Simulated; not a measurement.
# Au5Ca, r2SCAN: a self-consistent calculation at fixed positions

Program: an electronic-structure code (development build), plane waves with its own PAW datasets. The cell is strained, with displaced atoms. It was generated, and needn't be a real material.

## Input

Lengths are in Å, energies in eV and positions fractional. Keys for the starting density, mixing and convergence are left out.

```yaml
crystal:
  lattice:
    - [0.012891, 3.917457, 3.892148]
    - [3.899647, 0.012591, 3.892448]
    - [3.891428, 3.909537, 0.02081]
  atoms:
    - { symbol: Au, position: [0.239146, 0.235342, 0.218546] }
    - { symbol: Ca, position: [0.954289, 0.005913, 0.987794] }
    - { symbol: Au, position: [0.647681, 0.591133, 0.687839] }
    - { symbol: Au, position: [0.12372, 0.609757, 0.631533] }
    - { symbol: Au, position: [0.645346, 0.557294, 0.152355] }
    - { symbol: Au, position: [0.60583, 0.137257, 0.651865] }
kpoints:
  mp_grid: { grid: [4, 4, 4], shift: [0.5, 0.0, 0.5] }
magnetization:
  spin_polarized: false
scf:
  occupations: { method: fermi_dirac }
  lower_state_search: "off"
hamiltonian:
  pseudopotentials: { kind: paw }
  xc: r2scan
basis:
  ecutwfc: 500
```

## Result

- Free energy: -67640.8288 eV per cell, -11273.4715 eV per atom (its zero depends on the PAW datasets)
- Energy extrapolated to zero smearing: -67640.8047 eV per cell
- Valence electrons: 105
- k-points at the start of the run: 32
- Spin: not polarised

Electrons near each atom are the smooth valence density's integral over a sphere (radii in Å: Au 1.40, Ca 1.40). The spheres may overlap, only waves up to 11 Å⁻¹ are summed, and the values aren't ionic charges.

| Atom | Electrons |
|---|---|
| Au 1 | 17.75 |
| Ca 2 | 8.43 |
| Au 3 | 18.09 |
| Au 4 | 18.01 |
| Au 5 | 18.08 |
| Au 6 | 18.03 |

Long-wave Fourier components of the smooth valence density, as its integral over the cell times exp(-iG·r), in electrons:

| h k l | d, Å | Re | Im |
|---|---|---|---|
| 1 1 1 | 4.513 | -16.1 | -9.33 |
| 0 1 0 | 4.493 | -20.1 | -3.75 |
| 1 0 0 | 4.493 | -11.4 | 9.78 |
| 0 0 1 | 4.481 | -5.82 | 10.8 |
| 1 0 1 | 3.907 | -10.7 | 0.09 |
| 0 1 1 | 3.889 | -8.77 | -4.42 |
| 1 1 0 | 3.882 | -4.41 | -0.03 |
| 2 1 1 | 2.761 | 15.3 | 11.5 |
| 1 1 2 | 2.758 | 16.2 | 12.5 |
| 1 2 1 | 2.755 | 13.2 | 16.9 |
| 1 -1 0 | 2.755 | 13.6 | -9.24 |
| 0 1 -1 | 2.747 | 15.7 | -1.17 |
| 1 0 -1 | 2.740 | 14.9 | 4.43 |
| 2 1 2 | 2.359 | 14.5 | -19.8 |

This state isn't known to be the ground state.
